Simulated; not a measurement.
# LiBe7S8, r2SCAN: a self-consistent calculation at fixed positions

Program: an electronic-structure code (development build), plane waves with its own PAW datasets. The cell is a crystal's, with a point defect. It was generated, and needn't be a real material.

## Input

Lengths are in Å, energies in eV and positions fractional. Keys for the starting density, mixing and convergence are left out.

```yaml
crystal:
  lattice:
    - [0.0, 4.87053678, 4.87053678]
    - [4.87053678, 0.0, 4.87053678]
    - [4.87053678, 4.87053678, 0.0]
  atoms:
    - { symbol: Li, position: [0.0, 0.0, 0.0] }
    - { symbol: Be, position: [0.0, 0.0, 0.5] }
    - { symbol: Be, position: [0.0, 0.5, 0.0] }
    - { symbol: Be, position: [0.0, 0.5, 0.5] }
    - { symbol: Be, position: [0.5, 0.0, 0.0] }
    - { symbol: Be, position: [0.5, 0.0, 0.5] }
    - { symbol: Be, position: [0.5, 0.5, 0.0] }
    - { symbol: Be, position: [0.5, 0.5, 0.5] }
    - { symbol: S, position: [0.131516839, 0.131516839, 0.131516839], spin: 0.25 }
    - { symbol: S, position: [0.131516839, 0.131516839, 0.605449483], spin: 0.25 }
    - { symbol: S, position: [0.131516839, 0.605449483, 0.131516839], spin: 0.25 }
    - { symbol: S, position: [0.125, 0.625, 0.625] }
    - { symbol: S, position: [0.605449483, 0.131516839, 0.131516839], spin: 0.25 }
    - { symbol: S, position: [0.625, 0.125, 0.625] }
    - { symbol: S, position: [0.625, 0.625, 0.125] }
    - { symbol: S, position: [0.625, 0.625, 0.625] }
kpoints:
  mp_grid: { grid: [3, 3, 3], shift: [0.0, 0.0, 0.0] }
magnetization:
  spin_polarized: true
scf:
  occupations: { method: fermi_dirac, width: 0.0101 }
hamiltonian:
  pseudopotentials: { kind: paw }
  xc: r2scan
basis:
  ecutwfc: 500
```

## Result

- Free energy: -8122.6929 eV per cell, -507.6683 eV per atom (its zero depends on the PAW datasets)
- Energy extrapolated to zero smearing: -8122.6914 eV per cell
- Valence electrons: 65
- k-points at the start of the run: 4
- Spin: collinear
- Total spin moment of the cell: about 0.8 μB

Electrons near each atom are the smooth valence density's integral over a sphere (radii in Å: Li 1.40, Be 1.31, S 1.32). The spheres may overlap, only waves up to 11 Å⁻¹ are summed, and the values aren't ionic charges. The spin moments are the program's own, from other spheres that don't overlap.

| Atom | Electrons | Spin moment, μB |
|---|---|---|
| Li 1 | 3.56 | 0.02 |
| Be 2 | 2.43 | 0.00 |
| Be 3 | 2.43 | 0.00 |
| Be 4 | 2.43 | 0.00 |
| Be 5 | 2.43 | 0.00 |
| Be 6 | 2.43 | 0.00 |
| Be 7 | 2.43 | 0.00 |
| Be 8 | 2.35 | 0.00 |
| S 9 | 5.55 | 0.10 |
| S 10 | 5.55 | 0.10 |
| S 11 | 5.55 | 0.10 |
| S 12 | 5.59 | 0.01 |
| S 13 | 5.55 | 0.10 |
| S 14 | 5.59 | 0.01 |
| S 15 | 5.59 | 0.01 |
| S 16 | 5.59 | 0.01 |

Long-wave Fourier components of the smooth valence density, as its integral over the cell times exp(-iG·r), in electrons:

| h k l | d, Å | Re | Im |
|---|---|---|---|
| 0 1 0 | 5.624 | 0.39 | -0.90 |
| 1 0 0 | 5.624 | 0.39 | -0.90 |
| 1 1 1 | 5.624 | 0.39 | 0.90 |
| 0 0 1 | 5.624 | 0.39 | -0.90 |
| 0 1 1 | 4.870 | -0.26 | 0.00 |
| 1 0 1 | 4.870 | -0.26 | 0.00 |
| 1 1 0 | 4.870 | -0.26 | 0.00 |
| 1 -1 0 | 3.444 | 1.44 | 0.00 |
| 1 2 1 | 3.444 | 1.44 | 0.00 |
| 2 1 1 | 3.444 | 1.44 | 0.00 |
| 0 1 -1 | 3.444 | 1.44 | 0.00 |
| 1 0 -1 | 3.444 | 1.44 | 0.00 |
| 1 1 2 | 3.444 | 1.44 | 0.00 |
| 0 2 1 | 2.937 | 1.29 | 0.23 |

This state isn't known to be the ground state.
